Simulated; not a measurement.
# Sr2B12, PBE: a self-consistent calculation at fixed positions

Program: an electronic-structure code (development build), plane waves with its own PAW datasets. The cell is a known structure type with other elements put in, at an estimated volume. It was generated, and needn't be a real material.

## Input

Lengths are in Å, energies in eV and positions fractional. Keys for the starting density, mixing and convergence are left out.

```yaml
crystal:
  lattice:
    - [3.674115, 0.0, 0.0]
    - [1.837058, -4.252479, 0.0]
    - [0.0, 0.0, -9.813774]
  atoms:
    - { symbol: Sr, position: [0.27449, 0.45102, 0.75] }
    - { symbol: Sr, position: [0.72551, 0.54898, 0.25] }
    - { symbol: B, position: [0.24696, 0.50608, 0.46261] }
    - { symbol: B, position: [0.75304, 0.49392, 0.96261] }
    - { symbol: B, position: [0.75304, 0.49392, 0.53739] }
    - { symbol: B, position: [0.24696, 0.50608, 0.03739] }
    - { symbol: B, position: [0.55896, 0.88208, 0.64682] }
    - { symbol: B, position: [0.44104, 0.11792, 0.14682] }
    - { symbol: B, position: [0.44104, 0.11792, 0.35318] }
    - { symbol: B, position: [0.55896, 0.88208, 0.85318] }
    - { symbol: B, position: [0.02354, 0.95292, 0.40181] }
    - { symbol: B, position: [0.97646, 0.04708, 0.90181] }
    - { symbol: B, position: [0.97646, 0.04708, 0.59819] }
    - { symbol: B, position: [0.02354, 0.95292, 0.09819] }
kpoints:
  mp_grid: { grid: [5, 4, 2], shift: [0.0, 0.5, 0.5] }
magnetization:
  spin_polarized: false
scf:
  occupations: { method: fermi_dirac }
  lower_state_search: "off"
hamiltonian:
  pseudopotentials: { kind: paw }
  xc: pbe
basis:
  ecutwfc: 420
```

## Result

- Free energy: -8947.8603 eV per cell, -639.1329 eV per atom (its zero depends on the PAW datasets)
- Energy extrapolated to zero smearing: -8947.7208 eV per cell
- Valence electrons: 56
- k-points at the start of the run: 10
- Spin: not polarised

Electrons near each atom are the smooth valence density's integral over a sphere (radii in Å: Sr 1.40, B 1.15). The spheres may overlap, only waves up to 11 Å⁻¹ are summed, and the values aren't ionic charges.

| Atom | Electrons |
|---|---|
| Sr 1 | 8.35 |
| Sr 2 | 8.35 |
| B 3 | 2.70 |
| B 4 | 2.70 |
| B 5 | 2.70 |
| B 6 | 2.70 |
| B 7 | 2.67 |
| B 8 | 2.67 |
| B 9 | 2.67 |
| B 10 | 2.67 |
| B 11 | 2.62 |
| B 12 | 2.62 |
| B 13 | 2.62 |
| B 14 | 2.62 |

Long-wave Fourier components of the smooth valence density, as its integral over the cell times exp(-iG·r), in electrons:

| h k l | d, Å | Re | Im |
|---|---|---|---|
| 0 0 2 | 4.907 | -6.01 | 0.00 |
| 0 1 0 | 4.253 | -6.98 | 0.00 |
| 0 1 1 | 3.902 | 1.01 | 0.00 |
| 0 1 -1 | 3.902 | -1.01 | 0.00 |
| 1 1 0 | 3.373 | -1.23 | 0.00 |
| 1 0 0 | 3.373 | -1.22 | 0.00 |
| 0 1 2 | 3.214 | 4.97 | 0.00 |
| 0 1 -2 | 3.214 | 4.97 | 0.00 |
| 1 1 1 | 3.190 | -6.28 | 0.00 |
| 1 1 -1 | 3.190 | 6.28 | 0.00 |
| 1 0 1 | 3.190 | 6.28 | 0.00 |
| 1 0 -1 | 3.190 | -6.28 | 0.00 |
| 1 0 2 | 2.780 | 4.16 | 0.00 |
| 1 0 -2 | 2.780 | 4.16 | 0.00 |

This state isn't known to be the ground state.
